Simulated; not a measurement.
# Ta2Rh6, LDA: a self-consistent calculation at fixed positions

Program: an electronic-structure code (development build), plane waves with its own PAW datasets. The cell is a known structure type with other elements put in, at an estimated volume. It was generated, and needn't be a real material.

## Input

Lengths are in Å, energies in eV and positions fractional. Keys for the starting density, mixing and convergence are left out.

```yaml
crystal:
  lattice:
    - [2.71256014, 4.69828817, 0.0]
    - [-2.71256014, 4.69828817, 0.0]
    - [0.0, 0.0, 4.3253806]
  atoms:
    - { symbol: Ta, position: [0.3333, 0.3334, 0.25] }
    - { symbol: Ta, position: [0.6666, 0.6667, 0.75] }
    - { symbol: Rh, position: [0.833, 0.833, 0.25] }
    - { symbol: Rh, position: [0.167, 0.666, 0.75] }
    - { symbol: Rh, position: [0.334, 0.833, 0.25] }
    - { symbol: Rh, position: [0.167, 0.167, 0.75] }
    - { symbol: Rh, position: [0.833, 0.334, 0.25] }
    - { symbol: Rh, position: [0.666, 0.167, 0.75] }
kpoints:
  mp_grid: { grid: [4, 4, 4], shift: [0.0, 0.0, 0.0] }
magnetization:
  spin_polarized: false
scf:
  occupations: { method: fermi_dirac }
hamiltonian:
  pseudopotentials: { kind: paw }
  xc: lda
basis:
  ecutwfc: 420
```

## Result

- Free energy: -57041.9740 eV per cell, -7130.2468 eV per atom (its zero depends on the PAW datasets)
- Energy extrapolated to zero smearing: -57041.8768 eV per cell
- Valence electrons: 128
- k-points at the start of the run: 21
- Spin: not polarised

Electrons near each atom are the smooth valence density's integral over a sphere (radii in Å: Ta 1.40, Rh 1.40). The spheres may overlap, only waves up to 11 Å⁻¹ are summed, and the values aren't ionic charges.

| Atom | Electrons |
|---|---|
| Ta 1 | 11.53 |
| Ta 2 | 11.53 |
| Rh 3 | 16.67 |
| Rh 4 | 16.67 |
| Rh 5 | 16.67 |
| Rh 6 | 16.67 |
| Rh 7 | 16.67 |
| Rh 8 | 16.67 |

Long-wave Fourier components of the smooth valence density, as the integral over the cell of the density times exp(-iG·r), in electrons:

| h k l | d, Å | Re | Im |
|---|---|---|---|
| 0 1 0 | 4.698 | 4.10 | 0.00 |
| 1 0 0 | 4.698 | 4.10 | 0.00 |
| 1 1 0 | 4.698 | 4.10 | 0.00 |
| 0 1 1 | 3.182 | 7.41 | 0.00 |
| 0 1 -1 | 3.182 | -7.41 | 0.00 |
| 1 0 1 | 3.182 | 7.41 | 0.00 |
| 1 0 -1 | 3.182 | -7.41 | 0.00 |
| 1 1 1 | 3.182 | -7.41 | 0.00 |
| 1 1 -1 | 3.182 | 7.41 | 0.00 |
| 1 -1 0 | 2.713 | -7.94 | 0.01 |
| 1 2 0 | 2.713 | -7.94 | 0.00 |
| 2 1 0 | 2.713 | -7.94 | 0.00 |
| 0 2 0 | 2.349 | -29.5 | 0.00 |
| 2 0 0 | 2.349 | -29.5 | 0.00 |

This state isn't known to be the ground state.
